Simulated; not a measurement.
# B2Ni8La2, PBE: a self-consistent calculation at fixed positions

Program: an electronic-structure code (development build), plane waves with its own PAW datasets. The cell matches entry 4331446 of the Crystallography Open Database, at 1.009 times its volume per atom.

## Input

Lengths are in Å, energies in eV and positions fractional. Keys for the starting density, mixing and convergence are left out.

```yaml
crystal:
  lattice:
    - [2.623971, 4.544836, 0.0]
    - [-2.623961, 4.544836, 0.0]
    - [0.0, 0.0, 7.057473]
  atoms:
    - { symbol: B, position: [0.33333, 0.33333, 0.5] }
    - { symbol: B, position: [0.66667, 0.66666, 0.5] }
    - { symbol: Ni, position: [0.5, 0.5, 0.256] }
    - { symbol: Ni, position: [0.5, 0.0, 0.256] }
    - { symbol: Ni, position: [0.0, 0.5, 0.256] }
    - { symbol: Ni, position: [0.0, 0.5, 0.744] }
    - { symbol: Ni, position: [0.5, 0.0, 0.744] }
    - { symbol: Ni, position: [0.5, 0.5, 0.744] }
    - { symbol: Ni, position: [0.33333, 0.33333, 0.0] }
    - { symbol: Ni, position: [0.66667, 0.66666, 0.0] }
    - { symbol: La, position: [0.0, 0.0, 0.5] }
    - { symbol: La, position: [0.0, 0.0, 0.0] }
kpoints:
  mp_grid: { grid: [4, 4, 3], shift: [0.0, 0.0, 0.5] }
magnetization:
  spin_polarized: false
scf:
  occupations: { method: fermi_dirac }
  lower_state_search: "off"
hamiltonian:
  pseudopotentials: { kind: paw }
  xc: pbe
basis:
  ecutwfc: 420
```

## Result

- Free energy: -59532.5574 eV per cell, -4961.0464 eV per atom (its zero depends on the PAW datasets)
- Energy extrapolated to zero smearing: -59532.4051 eV per cell
- Valence electrons: 172
- k-points at the start of the run: 8
- Spin: not polarised

Electrons near each atom are the smooth valence density's integral over a sphere (radii in Å: B 1.15, Ni 1.38, La 1.40). The spheres may overlap, only waves up to 11 Å⁻¹ are summed, and the values aren't ionic charges.

| Atom | Electrons |
|---|---|
| B 1 | 2.56 |
| B 2 | 2.56 |
| Ni 3 | 17.79 |
| Ni 4 | 17.79 |
| Ni 5 | 17.79 |
| Ni 6 | 17.79 |
| Ni 7 | 17.79 |
| Ni 8 | 17.79 |
| Ni 9 | 17.95 |
| Ni 10 | 17.95 |
| La 11 | 8.35 |
| La 12 | 8.37 |

Long-wave Fourier components of the smooth valence density, as its integral over the cell times exp(-iG·r), in electrons:

| h k l | d, Å | Re | Im |
|---|---|---|---|
| 0 0 1 | 7.058 | 25.0 | 0.00 |
| 0 1 0 | 4.545 | -35.9 | 0.00 |
| 1 1 0 | 4.545 | -35.9 | 0.00 |
| 1 0 0 | 4.545 | -35.9 | 0.00 |
| 0 1 1 | 3.821 | -12.1 | 0.00 |
| 0 1 -1 | 3.821 | -12.1 | 0.00 |
| 1 0 1 | 3.821 | -12.1 | 0.00 |
| 1 0 -1 | 3.821 | -12.1 | 0.00 |
| 1 1 1 | 3.821 | -12.1 | 0.00 |
| 1 1 -1 | 3.821 | -12.1 | 0.00 |
| 0 0 2 | 3.529 | -44.4 | 0.00 |
| 0 1 2 | 2.787 | 18.9 | 0.00 |
| 0 1 -2 | 2.787 | 18.9 | 0.00 |
| 1 0 2 | 2.787 | 18.9 | 0.00 |

This state isn't known to be the ground state.
